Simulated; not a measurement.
# CaS, a composed functional: a self-consistent calculation at fixed positions

Program: an electronic-structure code (development build), plane waves with its own PAW datasets. The cell matches entry 9008606 of the Crystallography Open Database, at 0.963 times its volume per atom.

## Input

Lengths are in Å, energies in eV and positions fractional. Keys for the starting density, mixing and convergence are left out.

```yaml
crystal:
  lattice:
    - [0.0, 2.80946128, 2.80946128]
    - [2.80946128, 0.0, 2.80946128]
    - [2.80946128, 2.80946128, 0.0]
  atoms:
    - { symbol: Ca, position: [0.0, 0.0, 0.0] }
    - { symbol: S, position: [0.5, 0.5, 0.5] }
kpoints:
  mp_grid: { grid: [6, 6, 6], shift: [0.0, 0.0, 0.0] }
magnetization:
  spin_polarized: false
scf:
  occupations: { method: fermi_dirac }
  lower_state_search: "off"
hamiltonian:
  pseudopotentials: { kind: paw }
  xc: { exchange: { rpbe: 0.36, pbe: 0.64 }, correlation: pbe }
basis:
  ecutwfc: 420
```

## Result

- Free energy: -2726.0071 eV per cell, -1363.0036 eV per atom (its zero depends on the PAW datasets)
- Energy extrapolated to zero smearing: -2726.0071 eV per cell
- Valence electrons: 16
- k-points at the start of the run: 16
- Spin: not polarised

Electrons near each atom are the smooth valence density's integral over a sphere (radii in Å: Ca 1.40, S 1.32). The spheres may overlap, only waves up to 11 Å⁻¹ are summed, and the values aren't ionic charges.

| Atom | Electrons |
|---|---|
| Ca 1 | 8.50 |
| S 2 | 5.43 |

Long-wave Fourier components of the smooth valence density, as its integral over the cell times exp(-iG·r), in electrons:

| h k l | d, Å | Re | Im |
|---|---|---|---|
| 0 1 0 | 3.244 | 2.90 | 0.00 |
| 1 0 0 | 3.244 | 2.90 | 0.00 |
| 1 1 1 | 3.244 | 2.90 | 0.00 |
| 0 0 1 | 3.244 | 2.90 | 0.00 |
| 0 1 1 | 2.809 | 7.72 | 0.00 |
| 1 0 1 | 2.809 | 7.72 | 0.00 |
| 1 1 0 | 2.809 | 7.72 | 0.00 |
| 0 1 -1 | 1.987 | 4.29 | 0.00 |
| 1 0 -1 | 1.987 | 4.29 | 0.00 |
| 1 1 2 | 1.987 | 4.29 | 0.00 |
| 1 2 1 | 1.987 | 4.29 | 0.00 |
| 1 -1 0 | 1.987 | 4.29 | 0.00 |
| 2 1 1 | 1.987 | 4.29 | 0.00 |
| 0 1 2 | 1.694 | 2.49 | 0.00 |

This state isn't known to be the ground state.
